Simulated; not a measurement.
# O2Rb2Hg, revPBE: a self-consistent calculation at fixed positions

Program: an electronic-structure code (development build), plane waves with its own PAW datasets. The cell is strained, with displaced atoms. It was generated, and needn't be a real material.

## Input

Lengths are in Å, energies in eV and positions fractional. Keys for the starting density, mixing and convergence are left out.

```yaml
crystal:
  lattice:
    - [-0.092205, 3.978834, 0.11617]
    - [4.002072, -0.092205, 0.018096]
    - [1.923846, 1.743744, -7.069434]
  atoms:
    - { symbol: O, position: [0.128398, 0.156304, 0.72695] }
    - { symbol: O, position: [0.846517, 0.858451, 0.276143] }
    - { symbol: Rb, position: [0.333883, 0.324196, 0.328381] }
    - { symbol: Rb, position: [0.66062, 0.646739, 0.681059] }
    - { symbol: Hg, position: [0.990062, 0.986463, 0.00318] }
kpoints:
  mp_grid: { grid: [5, 5, 3], shift: [0.5, 0.0, 0.0] }
magnetization:
  spin_polarized: false
scf:
  occupations: { method: gaussian, width: 0.0127 }
  lower_state_search: "off"
hamiltonian:
  pseudopotentials: { kind: paw }
  xc: revpbe
basis:
  ecutwfc: 420
```

## Result

- Free energy: -21505.4921 eV per cell, -4301.0984 eV per atom (its zero depends on the PAW datasets)
- Energy extrapolated to zero smearing: -21505.4921 eV per cell
- Valence electrons: 50
- k-points at the start of the run: 38
- Spin: not polarised

Electrons near each atom are the smooth valence density's integral over a sphere (radii in Å: O 0.95, Rb 1.40, Hg 1.40). The spheres may overlap, only waves up to 11 Å⁻¹ are summed, and the values aren't ionic charges.

| Atom | Electrons |
|---|---|
| O 1 | 5.61 |
| O 2 | 5.62 |
| Rb 3 | 7.52 |
| Rb 4 | 7.52 |
| Hg 5 | 18.92 |

Long-wave Fourier components of the smooth valence density, as the integral over the cell of the density times exp(-iG·r), in electrons:

| h k l | d, Å | Re | Im |
|---|---|---|---|
| 0 0 1 | 7.127 | 9.50 | -0.14 |
| 1 0 0 | 3.883 | 15.7 | 1.34 |
| 0 1 0 | 3.861 | 15.2 | 0.45 |
| 0 1 1 | 3.839 | 16.3 | 0.21 |
| 1 0 1 | 3.770 | 15.7 | 1.17 |
| 0 0 2 | 3.564 | -1.85 | 0.00 |
| 1 0 -1 | 3.137 | 13.6 | 0.76 |
| 0 1 -1 | 3.076 | 13.0 | 2.67 |
| 0 1 2 | 3.043 | 13.7 | 1.33 |
| 1 0 2 | 2.964 | 13.0 | -0.51 |
| 1 -1 0 | 2.886 | 28.7 | 0.23 |
| 1 1 1 | 2.754 | 27.2 | 2.24 |
| 1 -1 -1 | 2.707 | 7.11 | 0.00 |
| 1 -1 1 | 2.644 | 6.33 | -0.35 |

This state isn't known to be the ground state.
